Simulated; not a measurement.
# IrCe2In8, PBE: a self-consistent calculation at fixed positions

Program: an electronic-structure code (development build), plane waves with its own PAW datasets. The cell is strained, with displaced atoms. It was generated, and needn't be a real material.

## Input

Lengths are in Å, energies in eV and positions fractional. Keys for the starting density, mixing and convergence are left out.

```yaml
crystal:
  lattice:
    - [4.764297, 0.014766, -0.06072]
    - [0.014766, 4.796826, 0.012535]
    - [-0.158528, 0.032726, 12.621635]
  atoms:
    - { symbol: Ir, position: [0.978547, 0.019164, 0.484165] }
    - { symbol: Ce, position: [0.020141, 0.032453, 0.832418] }
    - { symbol: Ce, position: [0.035257, 0.99692, 0.229561] }
    - { symbol: In, position: [0.49382, 0.059216, 0.009196] }
    - { symbol: In, position: [0.956285, 0.441481, 0.993149] }
    - { symbol: In, position: [0.002522, 0.522054, 0.6523] }
    - { symbol: In, position: [0.56902, 0.001518, 0.60445] }
    - { symbol: In, position: [0.004681, 0.472478, 0.372225] }
    - { symbol: In, position: [0.577437, 0.102572, 0.390786] }
    - { symbol: In, position: [0.561041, 0.44294, 0.794178] }
    - { symbol: In, position: [0.482342, 0.450982, 0.199158] }
kpoints:
  mp_grid: { grid: [4, 4, 2], shift: [0.5, 0.5, 0.5] }
magnetization:
  spin_polarized: false
scf:
  occupations: { method: fermi_dirac }
  lower_state_search: "off"
hamiltonian:
  pseudopotentials: { kind: paw }
  xc: pbe
basis:
  ecutwfc: 420
```

## Result

- Free energy: -69868.7049 eV per cell, -6351.7004 eV per atom (its zero depends on the PAW datasets)
- Energy extrapolated to zero smearing: -69868.4417 eV per cell
- Valence electrons: 145
- k-points at the start of the run: 16
- Spin: not polarised

Electrons near each atom are the smooth valence density's integral over a sphere (radii in Å: Ir 1.40, Ce 1.40, In 1.40). The spheres may overlap, only waves up to 11 Å⁻¹ are summed, and the values aren't ionic charges.

| Atom | Electrons |
|---|---|
| Ir 1 | 16.18 |
| Ce 2 | 9.41 |
| Ce 3 | 9.39 |
| In 4 | 11.46 |
| In 5 | 11.50 |
| In 6 | 11.43 |
| In 7 | 11.55 |
| In 8 | 11.67 |
| In 9 | 11.97 |
| In 10 | 11.53 |
| In 11 | 11.49 |

Long-wave Fourier components of the smooth valence density, as its integral over the cell times exp(-iG·r), in electrons:

| h k l | d, Å | Re | Im |
|---|---|---|---|
| 0 0 1 | 12.618 | -12.5 | -2.14 |
| 0 0 2 | 6.309 | 5.51 | 8.43 |
| 0 1 0 | 4.797 | 8.25 | -23.8 |
| 1 0 0 | 4.763 | 11.4 | 12.7 |
| 1 0 -1 | 4.494 | -8.13 | -6.52 |
| 0 1 1 | 4.492 | -19.9 | -6.42 |
| 0 1 -1 | 4.476 | -11.4 | 0.08 |
| 1 0 1 | 4.419 | -18.2 | -5.64 |
| 0 0 3 | 4.206 | 6.52 | -2.09 |
| 1 0 -2 | 3.849 | 12.7 | -4.45 |
| 0 1 2 | 3.828 | 33.2 | -0.81 |
| 0 1 -2 | 3.809 | 14.3 | -6.95 |
| 1 0 2 | 3.756 | 6.67 | 14.8 |
| 1 1 0 | 3.390 | -4.60 | 9.37 |

This state isn't known to be the ground state.
